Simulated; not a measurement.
# Cl6HfTe4, r2SCAN: a self-consistent calculation at fixed positions

Program: an electronic-structure code (development build), plane waves with its own PAW datasets. The cell is disordered. It was generated, and needn't be a real material.

## Input

Lengths are in Å, energies in eV and positions fractional. Keys for the starting density, mixing and convergence are left out.

```yaml
crystal:
  lattice:
    - [7.121904, -0.756531, 1.162102]
    - [1.053158, 6.535497, -0.29158]
    - [-0.506839, 0.831766, 7.643834]
  atoms:
    - { symbol: Cl, position: [0.654023, 0.569039, 0.212145] }
    - { symbol: Cl, position: [0.12638, 0.050408, 0.428286] }
    - { symbol: Hf, position: [0.926403, 0.721333, 0.743829] }
    - { symbol: Cl, position: [0.991652, 0.79937, 0.173779] }
    - { symbol: Cl, position: [0.813769, 0.332713, 0.496742] }
    - { symbol: Cl, position: [0.248845, 0.523138, 0.431439] }
    - { symbol: Cl, position: [0.043874, 0.361347, 0.163753] }
    - { symbol: Te, position: [0.323245, 0.371527, 0.821019] }
    - { symbol: Te, position: [0.520483, 0.989493, 0.566516] }
    - { symbol: Te, position: [0.401056, 0.892826, 0.009562] }
    - { symbol: Te, position: [0.762231, 0.21685, 0.909896] }
kpoints:
  mp_grid: { grid: [3, 3, 3], shift: [0.5, 0.5, 0.5] }
magnetization:
  spin_polarized: false
scf:
  occupations: { method: fermi_dirac }
  lower_state_search: "off"
hamiltonian:
  pseudopotentials: { kind: paw }
  xc: r2scan
basis:
  ecutwfc: 500
```

## Result

- Free energy: -50208.2301 eV per cell, -4564.3846 eV per atom (its zero depends on the PAW datasets)
- Energy extrapolated to zero smearing: -50208.0663 eV per cell
- Valence electrons: 132
- k-points at the start of the run: 14
- Spin: not polarised

Electrons near each atom are the smooth valence density's integral over a sphere (radii in Å: Cl 1.28, Hf 1.40, Te 1.40). The spheres may overlap, only waves up to 11 Å⁻¹ are summed, and the values aren't ionic charges.

| Atom | Electrons |
|---|---|
| Cl 1 | 6.02 |
| Cl 2 | 6.03 |
| Hf 3 | 23.23 |
| Cl 4 | 6.02 |
| Cl 5 | 6.04 |
| Cl 6 | 6.02 |
| Cl 7 | 6.01 |
| Te 8 | 13.73 |
| Te 9 | 13.71 |
| Te 10 | 13.70 |
| Te 11 | 13.73 |

Long-wave Fourier components of the smooth valence density, as its integral over the cell times exp(-iG·r), in electrons:

| h k l | d, Å | Re | Im |
|---|---|---|---|
| 0 0 1 | 7.670 | 8.51 | 26.6 |
| 1 0 0 | 7.224 | 5.69 | 4.25 |
| 0 1 0 | 6.611 | 2.96 | 5.99 |
| 1 0 1 | 5.485 | -10.3 | 2.46 |
| 0 1 1 | 5.133 | -5.51 | -1.07 |
| 1 0 -1 | 5.059 | 5.52 | -1.58 |
| 1 1 0 | 4.982 | -16.4 | 12.4 |
| 0 1 -1 | 4.891 | 0.93 | -2.45 |
| 1 -1 0 | 4.778 | -15.7 | -10.6 |
| 1 1 1 | 4.367 | -22.0 | -17.5 |
| 1 -1 1 | 4.089 | 8.10 | 1.49 |
| 1 -1 -1 | 4.023 | -15.3 | 1.06 |
| 1 1 -1 | 4.012 | 38.9 | 10.3 |
| 0 0 2 | 3.835 | -1.63 | 4.92 |

This state isn't known to be the ground state.
